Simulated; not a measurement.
# Li4Si2P4, PBE: a self-consistent calculation at fixed positions

Program: an electronic-structure code (development build), plane waves with its own PAW datasets. The cell is a known structure type with other elements put in, at an estimated volume. It was generated, and needn't be a real material.

## Input

Lengths are in Å, energies in eV and positions fractional. Keys for the starting density, mixing and convergence are left out.

```yaml
crystal:
  lattice:
    - [0.0, 0.0, 4.965269]
    - [5.660455, -2.9899, 2.482634]
    - [5.660455, 2.9899, -2.482634]
  atoms:
    - { symbol: Li, position: [0.3364, 0.0147, 0.6875] }
    - { symbol: Li, position: [0.6636, 0.9853, 0.3125] }
    - { symbol: Li, position: [0.1636, 0.6875, 0.0147] }
    - { symbol: Li, position: [0.8364, 0.3125, 0.9853] }
    - { symbol: Si, position: [0.25, 0.5, 0.5] }
    - { symbol: Si, position: [0.75, 0.5, 0.5] }
    - { symbol: P, position: [0.348, 0.7393, 0.4353] }
    - { symbol: P, position: [0.652, 0.2607, 0.5647] }
    - { symbol: P, position: [0.152, 0.4353, 0.7393] }
    - { symbol: P, position: [0.848, 0.5647, 0.2607] }
kpoints:
  mp_grid: { grid: [5, 4, 4], shift: [0.0, 0.5, 0.5] }
magnetization:
  spin_polarized: false
scf:
  occupations: { method: cold, width: 0.1383 }
  lower_state_search: "off"
hamiltonian:
  pseudopotentials: { kind: paw }
  xc: pbe
basis:
  ecutwfc: 420
```

## Result

- Free energy: -5100.7119 eV per cell, -510.0712 eV per atom (its zero depends on the PAW datasets)
- Energy extrapolated to zero smearing: -5100.7130 eV per cell
- Valence electrons: 40
- k-points at the start of the run: 26
- Spin: not polarised

Electrons near each atom are the smooth valence density's integral over a sphere (radii in Å: Li 1.40, Si 1.40, P 1.39). The spheres may overlap, only waves up to 11 Å⁻¹ are summed, and the values aren't ionic charges.

| Atom | Electrons |
|---|---|
| Li 1 | 2.44 |
| Li 2 | 2.44 |
| Li 3 | 2.44 |
| Li 4 | 2.44 |
| Si 5 | 6.35 |
| Si 6 | 6.35 |
| P 7 | 5.59 |
| P 8 | 5.59 |
| P 9 | 5.59 |
| P 10 | 5.59 |

Long-wave Fourier components of the smooth valence density, as the integral over the cell of the density times exp(-iG·r), in electrons:

| h k l | d, Å | Re | Im |
|---|---|---|---|
| 0 1 1 | 5.660 | 9.94 | 0.00 |
| 0 0 1 | 5.287 | -9.91 | 0.00 |
| 0 1 0 | 5.287 | -9.91 | 0.00 |
| 0 1 2 | 3.191 | -5.92 | 0.00 |
| 0 2 1 | 3.191 | -5.92 | 0.00 |
| 1 0 -2 | 3.166 | -0.14 | 0.00 |
| 1 2 0 | 3.166 | 0.14 | 0.00 |
| 1 1 1 | 3.166 | -0.14 | 0.00 |
| 1 -1 -1 | 3.166 | 0.14 | 0.00 |
| 0 1 -1 | 2.990 | -3.38 | 0.00 |
| 0 2 2 | 2.830 | -7.30 | 0.00 |
| 0 0 2 | 2.644 | 1.77 | 0.00 |
| 0 2 0 | 2.644 | 1.77 | 0.00 |
| 1 1 -2 | 2.498 | 6.96 | 0.00 |

This state isn't known to be the ground state.
